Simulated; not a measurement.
# NpO2, PBEsol with spin-orbit coupling: a self-consistent calculation at fixed positions

Program: an electronic-structure code (development build), plane waves with its own PAW datasets. The cell matches entry 9009025 of the Crystallography Open Database, at 1.044 times its volume per atom.

## Input

Lengths are in Å, energies in eV and positions fractional. Keys for the starting density, mixing and convergence are left out.

```yaml
crystal:
  lattice:
    - [0.0, 2.756465, 2.756465]
    - [2.756465, 0.0, 2.756465]
    - [2.756465, 2.756465, 0.0]
  atoms:
    - { symbol: Np, position: [0.0, 0.0, 0.0] }
    - { symbol: O, position: [0.25, 0.25, 0.25] }
    - { symbol: O, position: [0.75, 0.75, 0.75] }
kpoints:
  mp_grid: { grid: [6, 6, 6], shift: [0.0, 0.0, 0.0] }
magnetization:
  noncollinear: true
  spin_orbit: true
scf:
  occupations: { method: fermi_dirac }
hamiltonian:
  pseudopotentials: { kind: paw_fr }
  xc: pbesol
basis:
  ecutwfc: 420
```

## Result

- Free energy: -15591.2700 eV per cell, -5197.0900 eV per atom (its zero depends on the PAW datasets)
- Energy extrapolated to zero smearing: -15591.1383 eV per cell
- Valence electrons: 27
- k-points at the start of the run: 16
- Spin: spinor wavefunctions, with every site's spin moment under 0.01 μB

Electrons near each atom are the smooth valence density's integral over a sphere (radii in Å: Np 1.40, O 0.95). The spheres may overlap, only waves up to 11 Å⁻¹ are summed, and the values aren't ionic charges.

| Atom | Electrons |
|---|---|
| Np 1 | 12.00 |
| O 2 | 5.66 |
| O 3 | 5.66 |

Long-wave Fourier components of the smooth valence density, as the integral over the cell of the density times exp(-iG·r), in electrons:

| h k l | d, Å | Re | Im |
|---|---|---|---|
| 0 0 1 | 3.183 | 7.05 | 0.00 |
| 0 1 0 | 3.183 | 7.05 | 0.00 |
| 1 0 0 | 3.183 | 7.05 | 0.00 |
| 1 1 1 | 3.183 | 7.05 | 0.00 |
| 0 1 1 | 2.756 | -2.77 | 0.00 |
| 1 0 1 | 2.756 | -2.77 | 0.00 |
| 1 1 0 | 2.756 | -2.77 | 0.00 |
| 0 1 -1 | 1.949 | 8.46 | 0.00 |
| 1 0 -1 | 1.949 | 8.46 | 0.00 |
| 1 1 2 | 1.949 | 8.46 | 0.00 |
| 1 -1 0 | 1.949 | 8.46 | 0.00 |
| 1 2 1 | 1.949 | 8.46 | 0.00 |
| 2 1 1 | 1.949 | 8.46 | 0.00 |
| 0 1 2 | 1.662 | 1.49 | 0.00 |

A later search on this cell and these settings reached a lower state, so the state above isn't the ground state. An open f shell has many self-consistent states, and a run often ends in a higher one.
